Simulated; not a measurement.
# Na2Ge2N2, LDA: a self-consistent calculation at fixed positions

Program: an electronic-structure code (development build), plane waves with its own PAW datasets. The cell is a known structure type with other elements put in, at an estimated volume. It was generated, and needn't be a real material.

## Input

Lengths are in Å, energies in eV and positions fractional. Keys for the starting density, mixing and convergence are left out.

```yaml
crystal:
  lattice:
    - [3.959936, 0.0, 0.0]
    - [0.0, 3.959936, 0.0]
    - [0.0, 0.0, 7.063027]
  atoms:
    - { symbol: Na, position: [0.25, 0.25, 0.618] }
    - { symbol: Na, position: [0.75, 0.75, 0.382] }
    - { symbol: Ge, position: [0.25, 0.25, 0.217] }
    - { symbol: Ge, position: [0.75, 0.75, 0.783] }
    - { symbol: "N", position: [0.75, 0.25, 0.0] }
    - { symbol: "N", position: [0.25, 0.75, 0.0] }
kpoints:
  mp_grid: { grid: [5, 5, 3], shift: [0.0, 0.0, 0.0] }
magnetization:
  spin_polarized: false
scf:
  occupations: { method: tetrahedron }
  lower_state_search: "off"
hamiltonian:
  pseudopotentials: { kind: paw }
  xc: lda
basis:
  ecutwfc: 420
```

## Result

- Free energy: -12105.9836 eV per cell, -2017.6639 eV per atom (its zero depends on the PAW datasets)
- Valence electrons: 56
- k-points at the start of the run: 12
- Spin: not polarised

Electrons near each atom are the smooth valence density's integral over a sphere (radii in Å: Na 1.40, Ge 1.40, N 1.02). The spheres may overlap, only waves up to 11 Å⁻¹ are summed, and the values aren't ionic charges.

| Atom | Electrons |
|---|---|
| Na 1 | 8.34 |
| Na 2 | 8.34 |
| Ge 3 | 12.56 |
| Ge 4 | 12.56 |
| N 5 | 4.27 |
| N 6 | 4.27 |

Long-wave Fourier components of the smooth valence density, as its integral over the cell times exp(-iG·r), in electrons:

| h k l | d, Å | Re | Im |
|---|---|---|---|
| 0 0 1 | 7.063 | 2.52 | 0.00 |
| 0 0 2 | 3.531 | -10.5 | 0.00 |
| 0 1 1 | 3.454 | -10.8 | 0.00 |
| 0 1 -1 | 3.454 | 10.8 | 0.00 |
| 1 0 1 | 3.454 | -10.8 | 0.00 |
| 1 0 -1 | 3.454 | 10.8 | 0.00 |
| 1 1 0 | 2.800 | -25.2 | 0.00 |
| 1 -1 0 | 2.800 | 25.2 | 0.00 |
| 0 1 2 | 2.636 | -19.4 | 0.00 |
| 0 1 -2 | 2.636 | 19.4 | 0.00 |
| 1 0 2 | 2.636 | -19.4 | 0.00 |
| 1 0 -2 | 2.636 | 19.4 | 0.00 |
| 1 1 1 | 2.603 | 11.4 | 0.00 |
| 1 1 -1 | 2.603 | 11.4 | 0.00 |

This state isn't known to be the ground state.
